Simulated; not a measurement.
# HgAsO6, PBE: a self-consistent calculation at fixed positions

Program: an electronic-structure code (development build), plane waves with its own PAW datasets. The cell is a crystal's, with a point defect. It was generated, and needn't be a real material.

## Input

Lengths are in Å, energies in eV and positions fractional. Keys for the starting density, mixing and convergence are left out.

```yaml
crystal:
  lattice:
    - [5.015843, 0.010718, 0.019956]
    - [-2.49864, 4.322618, -0.025811]
    - [0.020512, -0.018792, 5.108534]
  atoms:
    - { symbol: Hg, position: [0.990696, 0.037165, 0.015753] }
    - { symbol: As, position: [0.3245, 0.665719, 0.487561] }
    - { symbol: O, position: [0.381369, 0.002335, 0.320339] }
    - { symbol: O, position: [0.048156, 0.392507, 0.308818] }
    - { symbol: O, position: [0.601573, 0.556874, 0.340101] }
    - { symbol: O, position: [0.043852, 0.653123, 0.680811] }
    - { symbol: O, position: [0.617172, 0.969588, 0.694048] }
    - { symbol: O, position: [0.366779, 0.351265, 0.703904] }
kpoints:
  mp_grid: { grid: [4, 4, 4], shift: [0.0, 0.5, 0.5] }
magnetization:
  spin_polarized: false
scf:
  occupations: { method: fermi_dirac }
  lower_state_search: "off"
hamiltonian:
  pseudopotentials: { kind: paw }
  xc: pbe
basis:
  ecutwfc: 420
```

## Result

- Free energy: -22055.9172 eV per cell, -2756.9896 eV per atom (its zero depends on the PAW datasets)
- Energy extrapolated to zero smearing: -22055.7624 eV per cell
- Valence electrons: 71
- k-points at the start of the run: 32
- Spin: not polarised

Electrons near each atom are the smooth valence density's integral over a sphere (radii in Å: Hg 1.40, As 1.40, O 0.95). The spheres may overlap, only waves up to 11 Å⁻¹ are summed, and the values aren't ionic charges.

| Atom | Electrons |
|---|---|
| Hg 1 | 18.23 |
| As 2 | 16.92 |
| O 3 | 5.47 |
| O 4 | 5.67 |
| O 5 | 5.36 |
| O 6 | 5.55 |
| O 7 | 5.44 |
| O 8 | 5.32 |

Long-wave Fourier components of the smooth valence density, as its integral over the cell times exp(-iG·r), in electrons:

| h k l | d, Å | Re | Im |
|---|---|---|---|
| 0 0 1 | 5.108 | -8.85 | -1.93 |
| 1 0 0 | 4.348 | 4.93 | -13.3 |
| 1 -1 0 | 4.332 | 4.71 | 13.9 |
| 0 1 0 | 4.328 | 4.47 | 6.07 |
| 1 -1 1 | 3.321 | 19.8 | -4.74 |
| 1 0 1 | 3.316 | 18.9 | 9.80 |
| 0 1 -1 | 3.314 | 21.9 | -13.9 |
| 1 0 -1 | 3.306 | 20.8 | 11.9 |
| 0 1 1 | 3.290 | 18.2 | -11.4 |
| 1 -1 -1 | 3.287 | 19.0 | -3.60 |
| 0 0 2 | 2.554 | 3.60 | 0.81 |
| 2 -1 0 | 2.508 | 8.87 | 7.14 |
| 1 1 0 | 2.506 | 9.50 | 0.81 |
| 1 -2 0 | 2.496 | 7.20 | 9.24 |

This state isn't known to be the ground state.
